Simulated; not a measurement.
# La2Si6Ir2, r2SCAN: a self-consistent calculation at fixed positions

Program: an electronic-structure code (development build), plane waves with its own PAW datasets. The cell is a slab in vacuum. It was generated, and needn't be a real material.

## Input

Lengths are in Å, energies in eV and positions fractional. Keys for the starting density, mixing and convergence are left out.

```yaml
crystal:
  lattice:
    - [4.228044, 0.0, 0.0]
    - [2.28048, -5.537333, 0.0]
    - [0.0, 0.0, 23.69166797]
  atoms:
    - { symbol: La, position: [0.871913, 0.28967, 0.47756398] }
    - { symbol: La, position: [0.747557, 0.617252, 0.64122408] }
    - { symbol: Si, position: [0.750405, 0.522006, 0.35877592] }
    - { symbol: Si, position: [0.601398, 0.855814, 0.52235887] }
    - { symbol: Si, position: [0.175455, 0.690828, 0.43759153] }
    - { symbol: Si, position: [0.019507, 0.017124, 0.6003631] }
    - { symbol: Ir, position: [0.602253, 0.850876, 0.42078931] }
    - { symbol: Ir, position: [0.449921, 0.191544, 0.5842773] }
    - { symbol: Si, position: [0.37118, 0.276063, 0.3844057] }
    - { symbol: Si, position: [0.227845, 0.612999, 0.54407339] }
kpoints:
  mp_grid: { grid: [5, 3, 1], shift: [0.5, 0.5, 0.0] }
magnetization:
  spin_polarized: false
scf:
  occupations: { method: fermi_dirac, width: 0.1238 }
  lower_state_search: "off"
hamiltonian:
  pseudopotentials: { kind: paw }
  xc: r2scan
efield:
  axis: 3
  dipole_correction: true
  amplitude: 0.198
basis:
  ecutwfc: 500
```

## Result

- Free energy: -40265.5528 eV per cell, -4026.5553 eV per atom (its zero depends on the PAW datasets)
- Energy extrapolated to zero smearing: -40265.4493 eV per cell
- Valence electrons: 80
- k-points at the start of the run: 8
- Spin: not polarised

Electrons near each atom are the smooth valence density's integral over a sphere (radii in Å: La 1.40, Si 1.40, Ir 1.40). The spheres may overlap, only waves up to 11 Å⁻¹ are summed, and the values aren't ionic charges.

| Atom | Electrons |
|---|---|
| La 1 | 8.25 |
| La 2 | 8.17 |
| Si 3 | 3.26 |
| Si 4 | 3.64 |
| Si 5 | 3.71 |
| Si 6 | 3.62 |
| Ir 7 | 16.36 |
| Ir 8 | 16.23 |
| Si 9 | 3.28 |
| Si 10 | 3.54 |

Long-wave Fourier components of the smooth valence density, as its integral over the cell times exp(-iG·r), in electrons:

| h k l | d, Å | Re | Im |
|---|---|---|---|
| 0 0 1 | 23.692 | -66.7 | 4.01 |
| 0 0 2 | 11.846 | 34.9 | -4.36 |
| 0 0 3 | 7.897 | -1.79 | 0.47 |
| 0 0 4 | 5.923 | -18.6 | 4.90 |
| 0 1 0 | 5.537 | 4.45 | -0.46 |
| 0 1 1 | 5.392 | 0.90 | 0.02 |
| 0 1 -1 | 5.392 | -11.7 | 2.91 |
| 0 1 2 | 5.016 | -6.03 | -1.49 |
| 0 1 -2 | 5.016 | 18.9 | -5.37 |
| 0 0 5 | 4.738 | 23.5 | -8.20 |
| 0 1 3 | 4.534 | 12.6 | 3.03 |
| 0 1 -3 | 4.534 | -21.3 | 5.54 |
| 0 1 4 | 4.045 | -18.7 | -2.99 |
| 0 1 -4 | 4.045 | 15.2 | -3.08 |

This state isn't known to be the ground state.
